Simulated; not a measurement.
# CrCl2, r2SCAN0: a self-consistent calculation at fixed positions

Program: an electronic-structure code (development build), plane waves with its own PAW datasets. The cell is a known structure type with other elements put in, at an estimated volume. It was generated, and needn't be a real material.

## Input

Lengths are in Å, energies in eV and positions fractional. Keys for the starting density, mixing and convergence are left out.

```yaml
crystal:
  lattice:
    - [3.5276005, 0.0, 0.0]
    - [-1.76379975, 3.05499399, 0.0]
    - [0.0, -2.03665967, 5.75147958]
  atoms:
    - { symbol: Cr, position: [0.0, 0.0, 0.0], spin: 3.0 }
    - { symbol: Cl, position: [0.25, 0.5, 0.75], spin: 0.0 }
    - { symbol: Cl, position: [0.75, 0.5, 0.25], spin: 0.0 }
kpoints:
  mp_grid: { grid: [6, 6, 3], shift: [0, 0, 0] }
magnetization:
  spin_polarized: true
scf:
  occupations: { method: methfessel_paxton, width: 0.1261 }
hamiltonian:
  pseudopotentials: { kind: paw }
  xc: r2scan0
basis:
  ecutwfc: 500
```

## Result

- Free energy: -5552.4775 eV per cell, -1850.8258 eV per atom (its zero depends on the PAW datasets)
- Energy extrapolated to zero smearing: -5552.4775 eV per cell
- Valence electrons: 28
- k-points at the start of the run: 34
- Spin: collinear
- Total spin moment of the cell: about 4.0 μB

Electrons near each atom are the smooth valence density's integral over a sphere (radii in Å: Cr 1.40, Cl 1.28). The spheres may overlap, only waves up to 11 Å⁻¹ are summed, and the values aren't ionic charges. The spin moments are the program's own, from other spheres that don't overlap.

| Atom | Electrons | Spin moment, μB |
|---|---|---|
| Cr 1 | 12.99 | 3.54 |
| Cl 2 | 6.31 | 0.03 |
| Cl 3 | 6.31 | 0.03 |

Long-wave Fourier components of the smooth valence density, as the integral over the cell of the density times exp(-iG·r), in electrons:

| h k l | d, Å | Re | Im |
|---|---|---|---|
| 0 0 1 | 5.752 | 12.2 | 0.00 |
| 1 0 0 | 3.008 | 9.35 | 0.00 |
| 1 -1 0 | 3.008 | 9.35 | 0.00 |
| 0 1 -1 | 3.008 | 9.30 | 0.00 |
| 0 1 0 | 2.880 | 2.49 | 0.00 |
| 1 0 -1 | 2.880 | 2.49 | 0.00 |
| 1 -1 1 | 2.880 | 2.49 | 0.00 |
| 0 0 2 | 2.876 | 2.54 | 0.00 |
| 0 1 -2 | 2.493 | 13.2 | 0.00 |
| 1 0 1 | 2.493 | 13.4 | 0.00 |
| 1 -1 -1 | 2.493 | 13.4 | 0.00 |
| 0 1 1 | 2.287 | 7.60 | 0.00 |
| 1 0 -2 | 2.287 | 7.54 | 0.00 |
| 1 -1 2 | 2.287 | 7.54 | 0.00 |

This state isn't known to be the ground state.
